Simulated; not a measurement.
# Ni2Y2Te4, LDA: a self-consistent calculation at fixed positions

Program: an electronic-structure code (development build), plane waves with its own PAW datasets. The cell is a known structure type with other elements put in, at an estimated volume. It was generated, and needn't be a real material.

## Input

Lengths are in Å, energies in eV and positions fractional. Keys for the starting density, mixing and convergence are left out.

```yaml
crystal:
  lattice:
    - [4.587976, 0.0, 0.0]
    - [2.293988, -5.539339, 0.0]
    - [0.0, 0.0, -7.761453]
  atoms:
    - { symbol: Ni, position: [0.78756, 0.42488, 0.75] }
    - { symbol: Ni, position: [0.21244, 0.57512, 0.25] }
    - { symbol: "Y", position: [0.06858, 0.86284, 0.75] }
    - { symbol: "Y", position: [0.93142, 0.13716, 0.25] }
    - { symbol: Te, position: [0.35706, 0.28588, 0.95022] }
    - { symbol: Te, position: [0.64294, 0.71412, 0.45022] }
    - { symbol: Te, position: [0.64294, 0.71412, 0.04978] }
    - { symbol: Te, position: [0.35706, 0.28588, 0.54978] }
kpoints:
  mp_grid: { grid: [4, 3, 3], shift: [0.0, 0.0, 0.5] }
magnetization:
  spin_polarized: false
scf:
  occupations: { method: cold, width: 0.1934 }
  lower_state_search: "off"
hamiltonian:
  pseudopotentials: { kind: paw }
  xc: lda
basis:
  ecutwfc: 420
```

## Result

- Free energy: -46349.3875 eV per cell, -5793.6734 eV per atom (its zero depends on the PAW datasets)
- Energy extrapolated to zero smearing: -46349.3768 eV per cell
- Valence electrons: 122
- k-points at the start of the run: 14
- Spin: not polarised

Electrons near each atom are the smooth valence density's integral over a sphere (radii in Å: Ni 1.38, Y 1.40, Te 1.40). The spheres may overlap, only waves up to 11 Å⁻¹ are summed, and the values aren't ionic charges.

| Atom | Electrons |
|---|---|
| Ni 1 | 17.40 |
| Ni 2 | 17.40 |
| Y 3 | 8.73 |
| Y 4 | 8.73 |
| Te 5 | 14.08 |
| Te 6 | 14.08 |
| Te 7 | 14.08 |
| Te 8 | 14.08 |

Long-wave Fourier components of the smooth valence density, as its integral over the cell times exp(-iG·r), in electrons:

| h k l | d, Å | Re | Im |
|---|---|---|---|
| 0 1 0 | 5.539 | -30.4 | 0.00 |
| 0 1 1 | 4.509 | 17.8 | 0.00 |
| 0 1 -1 | 4.509 | -17.8 | 0.00 |
| 1 0 0 | 4.239 | -9.53 | 0.00 |
| 1 1 0 | 4.239 | -9.53 | 0.00 |
| 0 0 2 | 3.881 | -6.77 | 0.00 |
| 1 0 1 | 3.720 | -13.0 | 0.00 |
| 1 0 -1 | 3.720 | 13.0 | 0.00 |
| 1 1 1 | 3.720 | 13.0 | 0.00 |
| 1 1 -1 | 3.720 | -13.0 | 0.00 |
| 0 1 2 | 3.178 | 10.7 | 0.00 |
| 0 1 -2 | 3.178 | 10.7 | 0.00 |
| 1 2 0 | 2.877 | 17.8 | 0.00 |
| 1 -1 0 | 2.877 | 17.8 | 0.00 |

This state isn't known to be the ground state.
